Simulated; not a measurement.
# Ba2YO6Re, r2SCAN: a self-consistent calculation at fixed positions

Program: an electronic-structure code (development build), plane waves with its own PAW datasets. The cell is strained, with displaced atoms. It was generated, and needn't be a real material.

## Input

Lengths are in Å, energies in eV and positions fractional. Keys for the starting density, mixing and convergence are left out.

```yaml
crystal:
  lattice:
    - [0.066161, 4.331899, 4.247828]
    - [4.244289, 0.052835, 4.261154]
    - [4.26961, 4.370545, 0.027514]
  atoms:
    - { symbol: Ba, position: [0.253487, 0.231029, 0.236381] }
    - { symbol: Ba, position: [0.737437, 0.774763, 0.736242] }
    - { symbol: "Y", position: [0.5104, 0.511852, 0.502886] }
    - { symbol: O, position: [0.736855, 0.255309, 0.266783] }
    - { symbol: O, position: [0.259292, 0.756233, 0.246129] }
    - { symbol: O, position: [0.242608, 0.742235, 0.737368] }
    - { symbol: O, position: [0.774675, 0.217177, 0.757613] }
    - { symbol: O, position: [0.255164, 0.244494, 0.767455] }
    - { symbol: O, position: [0.713085, 0.778756, 0.266839] }
    - { symbol: Re, position: [0.007605, 0.017734, 0.971151] }
kpoints:
  mp_grid: { grid: [4, 4, 4], shift: [0.5, 0.0, 0.5] }
magnetization:
  spin_polarized: false
scf:
  occupations: { method: fermi_dirac }
  lower_state_search: "off"
hamiltonian:
  pseudopotentials: { kind: paw }
  xc: r2scan
basis:
  ecutwfc: 500
```

## Result

- Free energy: -30090.8170 eV per cell, -3009.0817 eV per atom (its zero depends on the PAW datasets)
- Energy extrapolated to zero smearing: -30090.7043 eV per cell
- Valence electrons: 82
- k-points at the start of the run: 32
- Spin: not polarised

Electrons near each atom are the smooth valence density's integral over a sphere (radii in Å: Ba 1.40, Y 1.40, O 0.95, Re 1.40). The spheres may overlap, only waves up to 11 Å⁻¹ are summed, and the values aren't ionic charges.

| Atom | Electrons |
|---|---|
| Ba 1 | 7.35 |
| Ba 2 | 7.33 |
| Y 3 | 9.67 |
| O 4 | 5.66 |
| O 5 | 5.63 |
| O 6 | 5.72 |
| O 7 | 5.72 |
| O 8 | 5.68 |
| O 9 | 5.71 |
| Re 10 | 13.45 |

Long-wave Fourier components of the smooth valence density, as its integral over the cell times exp(-iG·r), in electrons:

| h k l | d, Å | Re | Im |
|---|---|---|---|
| 1 1 1 | 4.978 | 0.51 | 1.28 |
| 0 0 1 | 4.935 | 2.69 | 2.01 |
| 0 1 0 | 4.897 | 7.25 | -0.57 |
| 1 0 0 | 4.876 | 1.71 | -0.27 |
| 1 0 1 | 4.324 | 17.5 | 1.25 |
| 1 1 0 | 4.241 | 17.2 | -2.57 |
| 0 1 1 | 4.223 | 17.1 | -1.77 |
| 1 1 2 | 3.054 | 11.1 | 0.27 |
| 2 1 1 | 3.032 | 11.3 | 1.69 |
| 0 1 -1 | 3.023 | 11.0 | -4.35 |
| 1 2 1 | 3.007 | 10.9 | -0.21 |
| 1 -1 0 | 2.989 | 10.7 | 3.57 |
| 1 0 -1 | 2.978 | 11.0 | -5.88 |
| 2 1 2 | 2.617 | -0.60 | 2.29 |

This state isn't known to be the ground state.
